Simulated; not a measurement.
# Ga4CaBaO8, r2SCAN: a self-consistent calculation at fixed positions

Program: an electronic-structure code (development build), plane waves with its own PAW datasets. The cell is strained, with displaced atoms. It was generated, and needn't be a real material.

## Input

Lengths are in Å, energies in eV and positions fractional. Keys for the starting density, mixing and convergence are left out.

```yaml
crystal:
  lattice:
    - [-0.007218, -0.006834, 5.231438]
    - [4.176043, -4.674525, 2.616045]
    - [4.054103, 4.55876, -2.627588]
  atoms:
    - { symbol: Ga, position: [0.60126, 0.132471, 0.459676] }
    - { symbol: Ga, position: [0.296753, 0.871559, 0.541302] }
    - { symbol: Ga, position: [0.633522, 0.545347, 0.877618] }
    - { symbol: Ga, position: [0.302001, 0.439455, 0.120973] }
    - { symbol: Ca, position: [0.929439, 0.519445, 0.506413] }
    - { symbol: Ba, position: [0.033543, 0.998564, 0.002047] }
    - { symbol: O, position: [0.265921, 0.123765, 0.463369] }
    - { symbol: O, position: [0.935062, 0.868179, 0.526055] }
    - { symbol: O, position: [0.279963, 0.517069, 0.876099] }
    - { symbol: O, position: [0.938532, 0.45252, 0.119853] }
    - { symbol: O, position: [0.409453, 0.666339, 0.325322] }
    - { symbol: O, position: [0.742805, 0.342955, 0.657237] }
    - { symbol: O, position: [0.57909, 0.191588, 0.173099] }
    - { symbol: O, position: [0.583714, 0.803206, 0.812431] }
kpoints:
  mp_grid: { grid: [4, 3, 3], shift: [0.0, 0.5, 0.5] }
magnetization:
  spin_polarized: false
scf:
  occupations: { method: fermi_dirac }
  lower_state_search: "off"
hamiltonian:
  pseudopotentials: { kind: paw }
  xc: r2scan
basis:
  ecutwfc: 500
```

## Result

- Free energy: -27508.8541 eV per cell, -1964.9182 eV per atom (its zero depends on the PAW datasets)
- Energy extrapolated to zero smearing: -27508.8541 eV per cell
- Valence electrons: 120
- k-points at the start of the run: 19
- Spin: not polarised

Electrons near each atom are the smooth valence density's integral over a sphere (radii in Å: Ga 1.40, Ca 1.40, Ba 1.40, O 0.95). The spheres may overlap, only waves up to 11 Å⁻¹ are summed, and the values aren't ionic charges.

| Atom | Electrons |
|---|---|
| Ga 1 | 13.05 |
| Ga 2 | 13.32 |
| Ga 3 | 13.43 |
| Ga 4 | 13.67 |
| Ca 5 | 8.47 |
| Ba 6 | 7.30 |
| O 7 | 5.79 |
| O 8 | 5.74 |
| O 9 | 5.79 |
| O 10 | 5.79 |
| O 11 | 5.77 |
| O 12 | 5.77 |
| O 13 | 5.75 |
| O 14 | 5.77 |

Long-wave Fourier components of the smooth valence density, as the integral over the cell of the density times exp(-iG·r), in electrons:

| h k l | d, Å | Re | Im |
|---|---|---|---|
| 0 1 0 | 6.227 | -12.3 | -0.79 |
| 0 0 1 | 6.056 | -10.5 | 0.00 |
| 0 1 -1 | 4.612 | -12.8 | -1.16 |
| 1 1 -1 | 4.556 | -13.6 | -1.17 |
| 1 0 0 | 4.545 | -15.6 | -2.77 |
| 1 0 -1 | 4.420 | 11.5 | -0.40 |
| 1 1 0 | 4.409 | 7.90 | -1.15 |
| 0 1 1 | 4.114 | -38.2 | -3.56 |
| 1 2 -1 | 3.215 | -8.57 | -1.86 |
| 1 -1 0 | 3.212 | -8.52 | -5.68 |
| 1 1 -2 | 3.171 | -12.2 | 0.00 |
| 1 0 1 | 3.160 | -11.8 | -0.76 |
| 0 2 0 | 3.114 | 19.0 | 1.70 |
| 1 -1 -1 | 3.075 | 21.0 | 12.0 |

This state isn't known to be the ground state.
